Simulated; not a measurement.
# TbInAg2CrEu2Au, r2SCAN: a self-consistent calculation at fixed positions

Program: an electronic-structure code (development build), plane waves with its own PAW datasets. The cell is a stack of two films. It was generated, and needn't be a real material.

## Input

Lengths are in Å, energies in eV and positions fractional. Keys for the starting density, mixing and convergence are left out.

```yaml
crystal:
  lattice:
    - [6.848146, -0.42634, -0.047458]
    - [-0.301468, 5.177383, -0.027414]
    - [-0.036087, -0.02948, 5.394919]
  atoms:
    - { symbol: Tb, position: [0.733291, 0.362378, 0.217131], spin: 6.0 }
    - { symbol: In, position: [0.176025, 0.334723, 0.21797] }
    - { symbol: Ag, position: [0.472128, 0.861504, 0.220683] }
    - { symbol: Ag, position: [0.97554, 0.850391, 0.201024] }
    - { symbol: Cr, position: [0.679163, 0.108435, 0.700189], spin: 3.0 }
    - { symbol: Eu, position: [0.924918, 0.601733, 0.694166], spin: -7.0 }
    - { symbol: Au, position: [0.427513, 0.616354, 0.665795] }
    - { symbol: Eu, position: [0.168652, 0.161032, 0.709572], spin: -7.0 }
kpoints:
  mp_grid: { grid: [3, 4, 4], shift: [0.0, 0.5, 0.5] }
magnetization:
  spin_polarized: true
scf:
  occupations: { method: fermi_dirac }
hamiltonian:
  pseudopotentials: { kind: paw }
  xc: r2scan
basis:
  ecutwfc: 500
```

## Result

- Free energy: -64882.0347 eV per cell, -8110.2543 eV per atom (its zero depends on the PAW datasets)
- Energy extrapolated to zero smearing: -64881.9354 eV per cell
- Valence electrons: 137
- k-points at the start of the run: 24
- Spin: collinear
- Total spin moment of the cell: about -3.9 μB

Electrons near each atom are the smooth valence density's integral over a sphere (radii in Å: Tb 1.40, In 1.40, Ag 1.40, Cr 1.40, Eu 1.40, Au 1.40). The spheres may overlap, only waves up to 11 Å⁻¹ are summed, and the values aren't ionic charges. The spin moments are the program's own, from other spheres that don't overlap.

| Atom | Electrons | Spin moment, μB |
|---|---|---|
| Tb 1 | 16.78 | 6.03 |
| In 2 | 11.62 | -0.03 |
| Ag 3 | 18.00 | 0.01 |
| Ag 4 | 18.18 | -0.01 |
| Cr 5 | 12.97 | 3.98 |
| Eu 6 | 15.01 | -6.81 |
| Au 7 | 17.84 | 0.03 |
| Eu 8 | 15.01 | -6.80 |

Long-wave Fourier components of the smooth valence density, as its integral over the cell times exp(-iG·r), in electrons:

| h k l | d, Å | Re | Im |
|---|---|---|---|
| 1 0 0 | 6.811 | 3.03 | 3.86 |
| 0 0 1 | 5.394 | -6.74 | -6.11 |
| 0 1 0 | 5.148 | -1.51 | 4.50 |
| 1 -1 0 | 4.367 | -3.30 | 3.79 |
| 1 0 -1 | 4.259 | -0.91 | 4.56 |
| 1 0 1 | 4.199 | 11.3 | 0.06 |
| 1 1 0 | 3.889 | 0.39 | -8.45 |
| 0 1 -1 | 3.747 | -0.07 | 7.79 |
| 0 1 1 | 3.702 | 11.9 | -8.73 |
| 2 0 0 | 3.406 | 11.0 | 1.63 |
| 1 -1 1 | 3.396 | -8.18 | 0.79 |
| 1 -1 -1 | 3.393 | 7.11 | -12.3 |
| 1 1 -1 | 3.181 | 4.14 | 3.30 |
| 1 1 1 | 3.129 | -6.13 | -2.00 |

This state isn't known to be the ground state. An open f shell has many self-consistent states, and a run often ends in a higher one.
